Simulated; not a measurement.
# Sb4Pt4, r2SCAN: a self-consistent calculation at fixed positions

Program: an electronic-structure code (development build), plane waves with its own PAW datasets. The cell is a known structure type with other elements put in, at an estimated volume. It was generated, and needn't be a real material.

## Input

Lengths are in Å, energies in eV and positions fractional. Keys for the starting density, mixing and convergence are left out.

```yaml
crystal:
  lattice:
    - [6.577955, 0.0, 0.0]
    - [0.0, 6.201024, 0.0]
    - [0.0, 0.0, 3.988358]
  atoms:
    - { symbol: Sb, position: [0.583, 0.177, 0.25] }
    - { symbol: Sb, position: [0.417, 0.823, 0.75] }
    - { symbol: Sb, position: [0.083, 0.323, 0.75] }
    - { symbol: Sb, position: [0.917, 0.677, 0.25] }
    - { symbol: Pt, position: [0.1922, 0.9956, 0.25] }
    - { symbol: Pt, position: [0.8078, 0.0044, 0.75] }
    - { symbol: Pt, position: [0.6922, 0.5044, 0.75] }
    - { symbol: Pt, position: [0.3078, 0.4956, 0.25] }
kpoints:
  mp_grid: { grid: [3, 3, 5], shift: [0.5, 0.5, 0.5] }
magnetization:
  spin_polarized: false
scf:
  occupations: { method: fermi_dirac }
  lower_state_search: "off"
hamiltonian:
  pseudopotentials: { kind: paw }
  xc: r2scan
basis:
  ecutwfc: 500
```

## Result

- Free energy: -76145.4037 eV per cell, -9518.1755 eV per atom (its zero depends on the PAW datasets)
- Energy extrapolated to zero smearing: -76145.3413 eV per cell
- Valence electrons: 132
- k-points at the start of the run: 12
- Spin: not polarised

Electrons near each atom are the smooth valence density's integral over a sphere (radii in Å: Sb 1.40, Pt 1.40). The spheres may overlap, only waves up to 11 Å⁻¹ are summed, and the values aren't ionic charges.

| Atom | Electrons |
|---|---|
| Sb 1 | 13.17 |
| Sb 2 | 13.17 |
| Sb 3 | 13.17 |
| Sb 4 | 13.17 |
| Pt 5 | 17.06 |
| Pt 6 | 17.06 |
| Pt 7 | 17.06 |
| Pt 8 | 17.06 |

Long-wave Fourier components of the smooth valence density, as the integral over the cell of the density times exp(-iG·r), in electrons:

| h k l | d, Å | Re | Im |
|---|---|---|---|
| 1 1 0 | 4.512 | 2.67 | 0.00 |
| 1 -1 0 | 4.512 | 2.67 | 0.00 |
| 1 0 1 | 3.410 | -26.0 | 0.00 |
| 1 0 -1 | 3.410 | 26.0 | 0.00 |
| 2 0 0 | 3.289 | -16.3 | 0.00 |
| 0 2 0 | 3.100 | 22.9 | 0.00 |
| 1 1 1 | 2.988 | 27.9 | 0.00 |
| 1 1 -1 | 2.988 | -27.9 | 0.00 |
| 1 -1 1 | 2.988 | -27.9 | 0.00 |
| 1 -1 -1 | 2.988 | 27.9 | 0.00 |
| 2 1 0 | 2.906 | -25.9 | 0.00 |
| 2 -1 0 | 2.906 | 25.9 | 0.00 |
| 1 2 0 | 2.805 | 15.5 | 0.00 |
| 1 -2 0 | 2.805 | -15.5 | 0.00 |

This state isn't known to be the ground state.
